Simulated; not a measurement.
# S8Sb2Cu6, PBE: a self-consistent calculation at fixed positions

Program: an electronic-structure code (development build), plane waves with its own PAW datasets. The cell is a slab in vacuum. It was generated, and needn't be a real material.

## Input

Lengths are in Å, energies in eV and positions fractional. Keys for the starting density, mixing and convergence are left out.

```yaml
crystal:
  lattice:
    - [5.337334, 0.0, 0.0]
    - [-0.076563, 5.199294, 0.0]
    - [0.0, 0.0, 21.781667]
  atoms:
    - { symbol: S, position: [0.064342, 0.033879, 0.215923] }
    - { symbol: S, position: [0.607851, 0.536202, 0.466855] }
    - { symbol: S, position: [0.588253, 0.018476, 0.084596] }
    - { symbol: S, position: [0.140971, 0.531139, 0.343215] }
    - { symbol: S, position: [0.605908, 0.572588, 0.211765] }
    - { symbol: S, position: [0.15436, 0.037204, 0.466248] }
    - { symbol: S, position: [0.093616, 0.560076, 0.090604] }
    - { symbol: S, position: [0.611856, 0.050742, 0.342384] }
    - { symbol: Sb, position: [0.313488, 0.308934, 0.151249] }
    - { symbol: Sb, position: [0.862933, 0.794117, 0.405868] }
    - { symbol: Cu, position: [0.329439, 0.808637, 0.037794], spin: 1.0 }
    - { symbol: Cu, position: [0.891273, 0.301301, 0.282031], spin: 1.0 }
    - { symbol: Cu, position: [0.848847, 0.298007, 0.039234], spin: 1.0 }
    - { symbol: Cu, position: [0.358467, 0.804459, 0.280313], spin: 1.0 }
    - { symbol: Cu, position: [0.822897, 0.857644, 0.159724], spin: 1.0 }
    - { symbol: Cu, position: [0.329193, 0.30409, 0.411569], spin: 1.0 }
kpoints:
  mp_grid: { grid: [4, 4, 1], shift: [0.0, 0.5, 0.0] }
magnetization:
  spin_polarized: true
scf:
  occupations: { method: fermi_dirac }
hamiltonian:
  pseudopotentials: { kind: paw }
  xc: pbe
basis:
  ecutwfc: 420
```

## Result

- Free energy: -59935.1776 eV per cell, -3745.9486 eV per atom (its zero depends on the PAW datasets)
- Energy extrapolated to zero smearing: -59935.0818 eV per cell
- Valence electrons: 192
- k-points at the start of the run: 8
- Spin: collinear, with every site's spin moment under 0.01 μB

Electrons near each atom are the smooth valence density's integral over a sphere (radii in Å: S 1.32, Sb 1.40, Cu 1.40). The spheres may overlap, only waves up to 11 Å⁻¹ are summed, and the values aren't ionic charges.

| Atom | Electrons |
|---|---|
| S 1 | 5.74 |
| S 2 | 5.31 |
| S 3 | 5.67 |
| S 4 | 5.56 |
| S 5 | 5.45 |
| S 6 | 5.42 |
| S 7 | 5.72 |
| S 8 | 5.44 |
| Sb 9 | 13.32 |
| Sb 10 | 13.29 |
| Cu 11 | 18.81 |
| Cu 12 | 18.70 |
| Cu 13 | 18.50 |
| Cu 14 | 18.66 |
| Cu 15 | 19.14 |
| Cu 16 | 19.08 |

Long-wave Fourier components of the smooth valence density, as its integral over the cell times exp(-iG·r), in electrons:

| h k l | d, Å | Re | Im |
|---|---|---|---|
| 0 0 1 | 21.782 | 14.3 | -122 |
| 0 0 2 | 10.891 | 0.55 | -3.70 |
| 0 0 3 | 7.261 | 15.0 | -41.3 |
| 0 0 4 | 5.445 | 4.10 | -9.89 |
| 1 0 0 | 5.337 | 5.79 | -5.81 |
| 0 1 0 | 5.199 | 5.89 | -1.31 |
| 1 0 1 | 5.183 | 2.62 | 2.22 |
| 1 0 -1 | 5.183 | 5.33 | 13.3 |
| 0 1 1 | 5.057 | 7.78 | 1.04 |
| 0 1 -1 | 5.057 | 5.92 | 11.3 |
| 1 0 2 | 4.792 | 5.80 | -9.60 |
| 1 0 -2 | 4.792 | -14.9 | -2.68 |
| 0 1 2 | 4.692 | 3.82 | -13.6 |
| 0 1 -2 | 4.692 | -11.2 | 2.91 |

This state isn't known to be the ground state.
